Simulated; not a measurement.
# SrTiB2O6, a composed functional +U: a self-consistent calculation at fixed positions

Program: an electronic-structure code (development build), plane waves with its own PAW datasets. The cell is a known structure type with other elements put in, then strained and with its atoms displaced. It was generated, and needn't be a real material.

## Input

Lengths are in Å, energies in eV and positions fractional. Keys for the starting density, mixing and convergence are left out.

```yaml
crystal:
  lattice:
    - [2.485518, 4.396184, 0.030275]
    - [-2.599777, 4.462152, 0.037467]
    - [-2.569514, 1.551916, 5.493374]
  atoms:
    - { symbol: Sr, position: [0.021622, 0.99997, 0.985275] }
    - { symbol: Ti, position: [0.499199, 0.00933, 0.491438] }
    - { symbol: B, position: [0.77253, 0.473446, 0.275449] }
    - { symbol: B, position: [0.205403, 0.541544, 0.693652] }
    - { symbol: O, position: [0.104453, 0.246217, 0.299933] }
    - { symbol: O, position: [0.625434, 0.816084, 0.282771] }
    - { symbol: O, position: [0.550603, 0.361281, 0.273659] }
    - { symbol: O, position: [0.924512, 0.736577, 0.701791] }
    - { symbol: O, position: [0.360144, 0.215045, 0.703311] }
    - { symbol: O, position: [0.441676, 0.645242, 0.729776] }
kpoints:
  mp_grid: { grid: [4, 5, 4], shift: [0.0, 0.0, 0.0] }
magnetization:
  spin_polarized: false
scf:
  occupations: { method: fermi_dirac }
  lower_state_search: "off"
hamiltonian:
  pseudopotentials: { kind: paw }
  xc: { exchange: r2scan, correlation: pbesol }
  hubbard: { projectors: atomic, sites: [{ species: Ti, l: d, u_eff: 2.99 }] }
basis:
  ecutwfc: 500
```

## Result

- Free energy: -9812.9600 eV per cell, -981.2960 eV per atom (its zero depends on the PAW datasets)
- Energy extrapolated to zero smearing: -9812.9600 eV per cell
- Valence electrons: 64
- k-points at the start of the run: 42
- Spin: not polarised

Electrons near each atom are the smooth valence density's integral over a sphere (radii in Å: Sr 1.40, Ti 1.40, B 1.15, O 0.95). The spheres may overlap, only waves up to 11 Å⁻¹ are summed, and the values aren't ionic charges.

| Atom | Electrons |
|---|---|
| Sr 1 | 7.89 |
| Ti 2 | 12.22 |
| B 3 | 3.94 |
| B 4 | 4.89 |
| O 5 | 5.92 |
| O 6 | 5.81 |
| O 7 | 5.86 |
| O 8 | 6.04 |
| O 9 | 5.90 |
| O 10 | 5.78 |

Eigenvalues of the Hubbard occupation matrices (for one spin):

- Ti 2 3d: 0.26 0.27 0.28 0.48 0.49

Long-wave Fourier components of the smooth valence density, as its integral over the cell times exp(-iG·r), in electrons:

| h k l | d, Å | Re | Im |
|---|---|---|---|
| 0 0 1 | 5.478 | -11.2 | 0.07 |
| 0 1 1 | 4.314 | -10.7 | -0.18 |
| 1 1 0 | 4.259 | -8.99 | 0.39 |
| 1 0 0 | 4.220 | -10.1 | -2.30 |
| 1 1 1 | 3.923 | 7.38 | -0.33 |
| 0 1 0 | 3.903 | 7.61 | -0.52 |
| 1 0 -1 | 3.843 | 5.72 | -1.96 |
| 0 1 2 | 3.037 | 20.2 | 1.47 |
| 1 0 1 | 2.998 | 18.8 | 1.98 |
| 1 1 -1 | 2.989 | 22.1 | -2.81 |
| 0 0 2 | 2.739 | -13.8 | 0.73 |
| 1 1 2 | 2.659 | 6.64 | 0.08 |
| 0 1 -1 | 2.633 | 5.38 | 1.83 |
| 1 0 -2 | 2.618 | 5.73 | 0.11 |

This state isn't known to be the ground state.
